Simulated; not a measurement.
# K2Te8Gd2Se, a composed functional: a self-consistent calculation at fixed positions

Program: an electronic-structure code (development build), plane waves with its own PAW datasets. The cell is a crystal's, with a point defect. It was generated, and needn't be a real material.

## Input

Lengths are in Å, energies in eV and positions fractional. Keys for the starting density, mixing and convergence are left out.

```yaml
crystal:
  lattice:
    - [6.779804, -0.057312, 0.022505]
    - [-0.057312, 6.787501, -0.065193]
    - [0.028532, -0.082652, 8.602088]
  atoms:
    - { symbol: K, position: [0.230588, 0.251345, 0.012023] }
    - { symbol: K, position: [0.745043, 0.75763, 0.004292] }
    - { symbol: Te, position: [0.640073, 0.081154, 0.271311] }
    - { symbol: Te, position: [0.430877, 0.626147, 0.310787] }
    - { symbol: Te, position: [0.88658, 0.388698, 0.276416] }
    - { symbol: Te, position: [0.106026, 0.886058, 0.299315] }
    - { symbol: Te, position: [0.557356, 0.369714, 0.689255] }
    - { symbol: Te, position: [0.406256, 0.896005, 0.699221] }
    - { symbol: Te, position: [0.858787, 0.14176, 0.701888] }
    - { symbol: Te, position: [0.098179, 0.606804, 0.722991] }
    - { symbol: Gd, position: [0.2124, 0.248197, 0.531589] }
    - { symbol: Gd, position: [0.78079, 0.759811, 0.46156] }
    - { symbol: Se, position: [0.832022, 0.154082, 0.015771] }
kpoints:
  mp_grid: { grid: [3, 3, 2], shift: [0.5, 0.5, 0.0] }
magnetization:
  spin_polarized: false
scf:
  occupations: { method: cold, width: 0.0381 }
  lower_state_search: "off"
hamiltonian:
  pseudopotentials: { kind: paw }
  xc: { exchange: { b88: 0.79, pbe: 0.21 }, correlation: pbesol }
basis:
  ecutwfc: 420
```

## Result

- Free energy: -83354.8151 eV per cell, -6411.9089 eV per atom (its zero depends on the PAW datasets)
- Energy extrapolated to zero smearing: -83354.8205 eV per cell
- Valence electrons: 198
- k-points at the start of the run: 10
- Spin: not polarised

Electrons near each atom are the smooth valence density's integral over a sphere (radii in Å: K 1.40, Te 1.40, Gd 1.40, Se 1.40). The spheres may overlap, only waves up to 11 Å⁻¹ are summed, and the values aren't ionic charges.

| Atom | Electrons |
|---|---|
| K 1 | 7.89 |
| K 2 | 7.91 |
| Te 3 | 14.25 |
| Te 4 | 14.17 |
| Te 5 | 14.23 |
| Te 6 | 14.22 |
| Te 7 | 14.26 |
| Te 8 | 14.11 |
| Te 9 | 14.26 |
| Te 10 | 14.15 |
| Gd 11 | 15.95 |
| Gd 12 | 16.02 |
| Se 13 | 15.16 |

Long-wave Fourier components of the smooth valence density, as its integral over the cell times exp(-iG·r), in electrons:

| h k l | d, Å | Re | Im |
|---|---|---|---|
| 0 0 1 | 8.601 | -32.5 | -3.60 |
| 0 1 0 | 6.786 | 11.4 | -12.6 |
| 1 0 0 | 6.779 | 10.1 | 18.3 |
| 0 1 -1 | 5.378 | -3.24 | -8.46 |
| 1 0 1 | 5.341 | 19.1 | 8.36 |
| 1 0 -1 | 5.308 | -7.32 | 17.1 |
| 0 1 1 | 5.279 | 17.2 | -16.4 |
| 1 -1 0 | 4.837 | -5.34 | 19.6 |
| 1 1 0 | 4.756 | 9.19 | 2.48 |
| 0 0 2 | 4.300 | -31.0 | -6.74 |
| 1 -1 1 | 4.249 | -9.71 | 5.99 |
| 1 -1 -1 | 4.183 | -14.9 | 16.1 |
| 1 1 -1 | 4.178 | 19.4 | 5.40 |
| 1 1 1 | 4.146 | 4.97 | -1.67 |

This state isn't known to be the ground state.
